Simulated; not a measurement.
# NdBi2O4BrAg, a composed functional: a self-consistent calculation at fixed positions

Program: an electronic-structure code (development build), plane waves with its own PAW datasets. The cell is a crystal's, with a point defect. It was generated, and needn't be a real material.

## Input

Lengths are in Å, energies in eV and positions fractional. Keys for the starting density, mixing and convergence are left out.

```yaml
crystal:
  lattice:
    - [4.325989, -0.036377, -0.031983]
    - [-0.036377, 4.137444, -0.046829]
    - [-0.073559, -0.107705, 9.683876]
  atoms:
    - { symbol: Nd, position: [0.002039, 0.041485, 0.002254] }
    - { symbol: Bi, position: [0.490557, 0.478327, 0.732468] }
    - { symbol: Bi, position: [0.463508, 0.469178, 0.289144] }
    - { symbol: O, position: [0.559538, 0.992522, 0.839181] }
    - { symbol: O, position: [0.013708, 0.509408, 0.828683] }
    - { symbol: O, position: [0.490064, 0.988958, 0.164524] }
    - { symbol: O, position: [0.945542, 0.492073, 0.173149] }
    - { symbol: Br, position: [0.999458, 0.018975, 0.507342] }
    - { symbol: Ag, position: [0.941377, 0.477061, 0.606128] }
kpoints:
  mp_grid: { grid: [4, 4, 2], shift: [0.0, 0.0, 0.5] }
magnetization:
  spin_polarized: false
scf:
  occupations: { method: fermi_dirac }
  lower_state_search: standard
hamiltonian:
  pseudopotentials: { kind: paw }
  xc: { exchange: r2scan, correlation: pbe }
basis:
  ecutwfc: 500
```

## Result

- Free energy: -44829.4292 eV per cell, -4981.0477 eV per atom (its zero depends on the PAW datasets)
- Energy extrapolated to zero smearing: -44829.2040 eV per cell
- Valence electrons: 94
- k-points at the start of the run: 16
- Spin: not polarised

Electrons near each atom are the smooth valence density's integral over a sphere (radii in Å: Nd 1.40, Bi 1.40, O 0.95, Br 1.40, Ag 1.40). The spheres may overlap, only waves up to 11 Å⁻¹ are summed, and the values aren't ionic charges.

| Atom | Electrons |
|---|---|
| Nd 1 | 11.30 |
| Bi 2 | 12.93 |
| Bi 3 | 12.49 |
| O 4 | 5.62 |
| O 5 | 5.66 |
| O 6 | 5.58 |
| O 7 | 5.58 |
| Br 8 | 6.59 |
| Ag 9 | 18.87 |

Long-wave Fourier components of the smooth valence density, as its integral over the cell times exp(-iG·r), in electrons:

| h k l | d, Å | Re | Im |
|---|---|---|---|
| 0 0 1 | 9.681 | -1.12 | 11.5 |
| 0 0 2 | 4.841 | -13.3 | -13.3 |
| 1 0 0 | 4.325 | 7.48 | 5.43 |
| 0 1 0 | 4.136 | -22.0 | -7.66 |
| 1 0 -1 | 3.972 | 1.50 | -10.9 |
| 1 0 1 | 3.927 | -8.20 | 6.33 |
| 0 1 -1 | 3.835 | 19.0 | 10.2 |
| 0 1 1 | 3.773 | 19.7 | -8.29 |
| 1 0 -2 | 3.250 | 22.4 | 16.0 |
| 0 0 3 | 3.227 | -1.17 | 11.0 |
| 1 0 2 | 3.201 | 32.6 | -12.1 |
| 0 1 -2 | 3.180 | 24.7 | -10.6 |
| 0 1 2 | 3.110 | 20.6 | 9.69 |
| 1 -1 0 | 3.016 | -4.96 | -0.44 |

This state isn't known to be the ground state.
